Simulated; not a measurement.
# FeO3Ba, r2SCAN: a self-consistent calculation at fixed positions

Program: an electronic-structure code (development build), plane waves with its own PAW datasets. The cell is a known structure type with other elements put in, at an estimated volume. It was generated, and needn't be a real material.

## Input

Lengths are in Å, energies in eV and positions fractional. Keys for the starting density, mixing and convergence are left out.

```yaml
crystal:
  lattice:
    - [3.8514433, 0.0, 0.0]
    - [0.0, 3.8514433, 0.0]
    - [0.0, 0.0, 3.8514433]
  atoms:
    - { symbol: Fe, position: [0.0, 0.0, 0.0], spin: 4.0 }
    - { symbol: O, position: [0.5, 0.0, 0.0] }
    - { symbol: O, position: [0.0, 0.5, 0.0] }
    - { symbol: O, position: [0.0, 0.0, 0.5] }
    - { symbol: Ba, position: [0.5, 0.5, 0.5] }
kpoints:
  mp_grid: { grid: [5, 5, 5], shift: [0.5, 0.5, 0.5] }
magnetization:
  spin_polarized: true
scf:
  occupations: { method: gaussian, width: 0.0194 }
  lower_state_search: "off"
hamiltonian:
  pseudopotentials: { kind: paw }
  xc: r2scan
basis:
  ecutwfc: 500
```

## Result

- Free energy: -12159.1629 eV per cell, -2431.8326 eV per atom (its zero depends on the PAW datasets)
- Energy extrapolated to zero smearing: -12159.1625 eV per cell
- Valence electrons: 44
- k-points at the start of the run: 10
- Spin: collinear
- Total spin moment of the cell: about 4.0 μB

Electrons near each atom are the smooth valence density's integral over a sphere (radii in Å: Fe 1.40, O 0.95, Ba 1.40). The spheres may overlap, only waves up to 11 Å⁻¹ are summed, and the values aren't ionic charges. The spin moments are the program's own, from other spheres that don't overlap.

| Atom | Electrons | Spin moment, μB |
|---|---|---|
| Fe 1 | 16.56 | 3.20 |
| O 2 | 5.74 | 0.16 |
| O 3 | 5.74 | 0.16 |
| O 4 | 5.74 | 0.16 |
| Ba 5 | 7.50 | 0.01 |

Long-wave Fourier components of the smooth valence density, as its integral over the cell times exp(-iG·r), in electrons:

| h k l | d, Å | Re | Im |
|---|---|---|---|
| 0 0 1 | 3.851 | 12.5 | 0.00 |
| 0 1 0 | 3.851 | 12.5 | 0.00 |
| 1 0 0 | 3.851 | 12.5 | 0.00 |
| 0 1 1 | 2.723 | 9.11 | 0.00 |
| 0 1 -1 | 2.723 | 9.11 | 0.00 |
| 1 0 1 | 2.723 | 9.11 | 0.00 |
| 1 0 -1 | 2.723 | 9.11 | 0.00 |
| 1 1 0 | 2.723 | 9.11 | 0.00 |
| 1 -1 0 | 2.723 | 9.11 | 0.00 |
| 1 1 1 | 2.224 | -2.87 | 0.00 |
| 1 1 -1 | 2.224 | -2.87 | 0.00 |
| 1 -1 1 | 2.224 | -2.87 | 0.00 |
| 1 -1 -1 | 2.224 | -2.87 | 0.00 |
| 0 0 2 | 1.926 | 17.4 | 0.00 |

This state isn't known to be the ground state.
